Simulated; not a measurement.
# Pd2Te2, PBE: a self-consistent calculation at fixed positions

Program: an electronic-structure code (development build), plane waves with its own PAW datasets. The cell is a known structure type with other elements put in, then strained and with its atoms displaced. It was generated, and needn't be a real material.

## Input

Lengths are in Å, energies in eV and positions fractional. Keys for the starting density, mixing and convergence are left out.

```yaml
crystal:
  lattice:
    - [2.15801, 3.615646, 0.038462]
    - [-2.044844, 3.55031, 0.002975]
    - [0.058224, 0.039251, 6.92839]
  atoms:
    - { symbol: Pd, position: [0.358088, 0.319345, 0.994435] }
    - { symbol: Pd, position: [0.654138, 0.673112, 0.518714] }
    - { symbol: Te, position: [0.338106, 0.337861, 0.386626] }
    - { symbol: Te, position: [0.661771, 0.668451, 0.894584] }
kpoints:
  mp_grid: { grid: [5, 5, 3], shift: [0.0, 0.0, 0.5] }
magnetization:
  spin_polarized: false
scf:
  occupations: { method: fermi_dirac }
  lower_state_search: "off"
hamiltonian:
  pseudopotentials: { kind: paw }
  xc: pbe
basis:
  ecutwfc: 420
```

## Result

- Free energy: -27905.8209 eV per cell, -6976.4552 eV per atom (its zero depends on the PAW datasets)
- Energy extrapolated to zero smearing: -27905.7597 eV per cell
- Valence electrons: 68
- k-points at the start of the run: 38
- Spin: not polarised

Electrons near each atom are the smooth valence density's integral over a sphere (radii in Å: Pd 1.40, Te 1.40). The spheres may overlap, only waves up to 11 Å⁻¹ are summed, and the values aren't ionic charges.

| Atom | Electrons |
|---|---|
| Pd 1 | 17.52 |
| Pd 2 | 17.42 |
| Te 3 | 14.16 |
| Te 4 | 14.31 |

Long-wave Fourier components of the smooth valence density, as its integral over the cell times exp(-iG·r), in electrons:

| h k l | d, Å | Re | Im |
|---|---|---|---|
| 0 0 1 | 6.927 | 0.55 | 1.96 |
| 1 0 0 | 3.674 | -27.4 | 0.63 |
| 1 1 0 | 3.582 | -21.8 | 0.36 |
| 0 1 0 | 3.575 | -22.4 | -0.06 |
| 0 0 2 | 3.464 | 29.4 | 18.4 |
| 1 0 1 | 3.273 | -12.6 | -7.48 |
| 1 0 -1 | 3.219 | 10.5 | -5.64 |
| 1 1 1 | 3.196 | 11.8 | 7.33 |
| 0 1 -1 | 3.188 | 12.2 | -8.23 |
| 1 1 -1 | 3.167 | -12.0 | 9.05 |
| 0 1 1 | 3.166 | -10.9 | -9.06 |
| 1 0 2 | 2.546 | -10.9 | -6.44 |
| 1 1 2 | 2.504 | -13.1 | -6.72 |
| 0 1 -2 | 2.498 | -12.7 | 7.30 |

This state isn't known to be the ground state.
